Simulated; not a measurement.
# Pb5Fe3O7Cl, r2SCAN: a self-consistent calculation at fixed positions

Program: an electronic-structure code (development build), plane waves with its own PAW datasets. The cell is a crystal's, with a point defect. It was generated, and needn't be a real material.

## Input

Lengths are in Å, energies in eV and positions fractional. Keys for the starting density, mixing and convergence are left out.

```yaml
crystal:
  lattice:
    - [4.017188, 0.005448, 0.00303]
    - [0.005448, 4.000072, 0.011399]
    - [0.011835, 0.044521, 15.615806]
  atoms:
    - { symbol: Pb, position: [0.976279, 0.99654, 0.999243] }
    - { symbol: Pb, position: [0.984435, 0.002177, 0.242297] }
    - { symbol: Pb, position: [0.00681, 0.995973, 0.502065] }
    - { symbol: Pb, position: [0.995296, 0.000412, 0.747286] }
    - { symbol: Fe, position: [0.492436, 0.484581, 0.363149] }
    - { symbol: Fe, position: [0.498121, 0.503729, 0.616107] }
    - { symbol: Fe, position: [0.483796, 0.512043, 0.871069] }
    - { symbol: O, position: [0.500013, 0.010553, 0.336712] }
    - { symbol: O, position: [0.011424, 0.501614, 0.340088] }
    - { symbol: O, position: [0.482527, 0.498756, 0.473967] }
    - { symbol: O, position: [0.49768, 0.99854, 0.608111] }
    - { symbol: O, position: [0.003884, 0.505919, 0.602182] }
    - { symbol: O, position: [0.527972, 0.523666, 0.742183] }
    - { symbol: Pb, position: [0.487116, 0.018229, 0.915826] }
    - { symbol: O, position: [0.996721, 0.496706, 0.913675] }
    - { symbol: Cl, position: [0.493662, 0.514555, 0.118882] }
kpoints:
  mp_grid: { grid: [5, 5, 2], shift: [0.5, 0.0, 0.5] }
magnetization:
  spin_polarized: false
scf:
  occupations: { method: fermi_dirac }
  lower_state_search: "off"
hamiltonian:
  pseudopotentials: { kind: paw }
  xc: r2scan
total_charge: 2
basis:
  ecutwfc: 500
```

## Result

- Free energy: -78132.1670 eV per cell, -4883.2604 eV per atom (its zero depends on the PAW datasets)
- Energy extrapolated to zero smearing: -78131.9033 eV per cell
- Valence electrons: 165
- k-points at the start of the run: 25
- Spin: not polarised

Electrons near each atom are the smooth valence density's integral over a sphere (radii in Å: Pb 1.40, Fe 1.40, O 0.95, Cl 1.28). The spheres may overlap, only waves up to 11 Å⁻¹ are summed, and the values aren't ionic charges.

| Atom | Electrons |
|---|---|
| Pb 1 | 12.23 |
| Pb 2 | 11.71 |
| Pb 3 | 11.67 |
| Pb 4 | 11.65 |
| Fe 5 | 16.16 |
| Fe 6 | 15.81 |
| Fe 7 | 16.63 |
| O 8 | 5.56 |
| O 9 | 5.55 |
| O 10 | 5.58 |
| O 11 | 5.57 |
| O 12 | 5.57 |
| O 13 | 5.55 |
| Pb 14 | 13.10 |
| O 15 | 5.60 |
| Cl 16 | 6.09 |

Long-wave Fourier components of the smooth valence density, as its integral over the cell times exp(-iG·r), in electrons:

| h k l | d, Å | Re | Im |
|---|---|---|---|
| 0 0 1 | 15.616 | -10.7 | 17.6 |
| 0 0 2 | 7.808 | 5.56 | 23.2 |
| 0 0 3 | 5.205 | 15.4 | 26.6 |
| 1 0 0 | 4.017 | -20.4 | -1.00 |
| 0 1 0 | 4.000 | -11.4 | 0.24 |
| 0 0 4 | 3.904 | -19.1 | -2.91 |
| 1 0 1 | 3.892 | 7.03 | -9.70 |
| 1 0 -1 | 3.889 | 6.53 | 12.8 |
| 0 1 1 | 3.880 | 12.6 | -6.48 |
| 0 1 -1 | 3.870 | 16.9 | 7.46 |
| 1 0 2 | 3.574 | 1.92 | -15.1 |
| 1 0 -2 | 3.570 | -3.12 | 11.9 |
| 0 1 2 | 3.568 | 4.79 | -7.59 |
| 0 1 -2 | 3.552 | -0.05 | 6.88 |

This state isn't known to be the ground state.
